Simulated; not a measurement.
# O4Cl2Bi2, PBE: a self-consistent calculation at fixed positions

Program: an electronic-structure code (development build), plane waves with its own PAW datasets. The cell is a known structure type with other elements put in, then strained and with its atoms displaced. It was generated, and needn't be a real material.

## Input

Lengths are in Å, energies in eV and positions fractional. Keys for the starting density, mixing and convergence are left out.

```yaml
crystal:
  lattice:
    - [3.85222, 0.002994, -0.000167]
    - [0.002994, 3.839049, -0.009967]
    - [-0.000384, -0.022898, 8.819986]
  atoms:
    - { symbol: O, position: [0.472588, 0.016838, 0.814676] }
    - { symbol: O, position: [0.991316, 0.533051, 0.845135] }
    - { symbol: O, position: [0.519366, 0.969728, 0.174078] }
    - { symbol: O, position: [0.000424, 0.45301, 0.15916] }
    - { symbol: Cl, position: [0.005697, 0.02538, 0.964974] }
    - { symbol: Cl, position: [0.997369, 0.016129, 0.522253] }
    - { symbol: Bi, position: [0.473504, 0.492849, 0.703364] }
    - { symbol: Bi, position: [0.481756, 0.484641, 0.290378] }
kpoints:
  mp_grid: { grid: [5, 5, 2], shift: [0.5, 0.5, 0.0] }
magnetization:
  spin_polarized: false
scf:
  occupations: { method: fermi_dirac }
  lower_state_search: "off"
hamiltonian:
  pseudopotentials: { kind: paw }
  xc: pbe
basis:
  ecutwfc: 420
```

## Result

- Free energy: -29213.5886 eV per cell, -3651.6986 eV per atom (its zero depends on the PAW datasets)
- Energy extrapolated to zero smearing: -29213.5145 eV per cell
- Valence electrons: 68
- k-points at the start of the run: 26
- Spin: not polarised

Electrons near each atom are the smooth valence density's integral over a sphere (radii in Å: O 0.95, Cl 1.28, Bi 1.40). The spheres may overlap, only waves up to 11 Å⁻¹ are summed, and the values aren't ionic charges.

| Atom | Electrons |
|---|---|
| O 1 | 5.60 |
| O 2 | 5.49 |
| O 3 | 5.53 |
| O 4 | 5.48 |
| Cl 5 | 5.84 |
| Cl 6 | 6.22 |
| Bi 7 | 12.80 |
| Bi 8 | 12.78 |

Long-wave Fourier components of the smooth valence density, as its integral over the cell times exp(-iG·r), in electrons:

| h k l | d, Å | Re | Im |
|---|---|---|---|
| 0 0 1 | 8.820 | 3.89 | 2.17 |
| 0 0 2 | 4.410 | -19.5 | -0.53 |
| 1 0 0 | 3.852 | -10.2 | -2.77 |
| 0 1 0 | 3.839 | -10.0 | -2.51 |
| 1 0 -1 | 3.530 | 4.33 | -0.81 |
| 1 0 1 | 3.530 | 7.35 | 1.96 |
| 0 1 -1 | 3.527 | 4.61 | -1.52 |
| 0 1 1 | 3.513 | 2.64 | 1.90 |
| 0 0 3 | 2.940 | -6.25 | 3.47 |
| 0 1 -2 | 2.903 | 17.2 | -0.20 |
| 1 0 -2 | 2.901 | 20.4 | 0.56 |
| 1 0 2 | 2.901 | 21.3 | 3.15 |
| 0 1 2 | 2.888 | 16.0 | 0.59 |
| 1 1 0 | 2.721 | 3.27 | 1.00 |

This state isn't known to be the ground state.
